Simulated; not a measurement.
# Cs4Ca2Mo2O11, r2SCAN: a self-consistent calculation at fixed positions

Program: an electronic-structure code (development build), plane waves with its own PAW datasets. The cell is a crystal's, with a point defect. It was generated, and needn't be a real material.

## Input

Lengths are in Å, energies in eV and positions fractional. Keys for the starting density, mixing and convergence are left out.

```yaml
crystal:
  lattice:
    - [-4.465689, -0.123944, 4.532985]
    - [4.380812, -0.085797, 4.448109]
    - [0.038147, 8.75472, -0.209742]
  atoms:
    - { symbol: Cs, position: [0.997032, 0.497826, 0.249288] }
    - { symbol: Cs, position: [0.501655, 0.996148, 0.754759] }
    - { symbol: Cs, position: [0.99431, 0.500694, 0.742837] }
    - { symbol: Cs, position: [0.49515, 0.998549, 0.251552] }
    - { symbol: Ca, position: [0.997827, 0.999188, 0.003751] }
    - { symbol: Ca, position: [0.503313, 0.500645, 0.497331] }
    - { symbol: Mo, position: [0.000796, 0.99909, 0.501825] }
    - { symbol: Mo, position: [0.498068, 0.495974, 0.998695] }
    - { symbol: O, position: [0.232495, 0.774969, 0.50164] }
    - { symbol: O, position: [0.732233, 0.271796, 0.008056] }
    - { symbol: O, position: [0.001344, 0.000753, 0.276947] }
    - { symbol: O, position: [0.495502, 0.500837, 0.774898] }
    - { symbol: O, position: [0.270626, 0.727277, 0.998091] }
    - { symbol: O, position: [0.774233, 0.223001, 0.49661] }
    - { symbol: O, position: [0.005246, 0.997718, 0.728953] }
    - { symbol: O, position: [0.49931, 0.499483, 0.225169] }
    - { symbol: O, position: [0.272016, 0.275489, 0.004103] }
    - { symbol: O, position: [0.769929, 0.769661, 0.496666] }
    - { symbol: O, position: [0.725273, 0.726922, 0.00182] }
kpoints:
  mp_grid: { grid: [3, 3, 2], shift: [0.5, 0.5, 0.5] }
magnetization:
  spin_polarized: false
scf:
  occupations: { method: fermi_dirac }
  lower_state_search: "off"
hamiltonian:
  pseudopotentials: { kind: paw }
  xc: r2scan
basis:
  ecutwfc: 500
```

## Result

- Free energy: -42584.7565 eV per cell, -2241.3030 eV per atom (its zero depends on the PAW datasets)
- Energy extrapolated to zero smearing: -42584.5434 eV per cell
- Valence electrons: 150
- k-points at the start of the run: 9
- Spin: not polarised

Electrons near each atom are the smooth valence density's integral over a sphere (radii in Å: Cs 1.40, Ca 1.40, Mo 1.40, O 0.95). The spheres may overlap, only waves up to 11 Å⁻¹ are summed, and the values aren't ionic charges.

| Atom | Electrons |
|---|---|
| Cs 1 | 6.72 |
| Cs 2 | 6.72 |
| Cs 3 | 6.71 |
| Cs 4 | 6.72 |
| Ca 5 | 8.45 |
| Ca 6 | 8.41 |
| Mo 7 | 12.78 |
| Mo 8 | 12.91 |
| O 9 | 5.59 |
| O 10 | 5.57 |
| O 11 | 5.61 |
| O 12 | 5.62 |
| O 13 | 5.56 |
| O 14 | 5.60 |
| O 15 | 5.59 |
| O 16 | 5.60 |
| O 17 | 5.57 |
| O 18 | 5.55 |
| O 19 | 5.56 |

Long-wave Fourier components of the smooth valence density, as its integral over the cell times exp(-iG·r), in electrons:

| h k l | d, Å | Re | Im |
|---|---|---|---|
| 0 0 1 | 8.747 | 5.93 | -0.74 |
| 1 0 0 | 6.359 | -0.79 | 5.74 |
| 0 1 0 | 6.241 | -0.70 | 5.98 |
| 1 0 -1 | 5.242 | -15.6 | -5.89 |
| 0 1 -1 | 5.147 | -14.1 | -6.14 |
| 1 0 1 | 5.050 | -14.4 | -5.80 |
| 0 1 1 | 5.016 | -15.6 | -6.00 |
| 1 1 0 | 4.486 | 41.2 | 0.78 |
| 1 -1 0 | 4.423 | 30.1 | 0.02 |
| 0 0 2 | 4.374 | 30.2 | -0.33 |
| 1 1 -1 | 4.071 | -4.85 | -0.47 |
| 1 -1 -1 | 3.959 | 5.55 | 0.36 |
| 1 -1 1 | 3.934 | 5.40 | 0.14 |
| 1 1 1 | 3.917 | -5.07 | -0.50 |

This state isn't known to be the ground state.
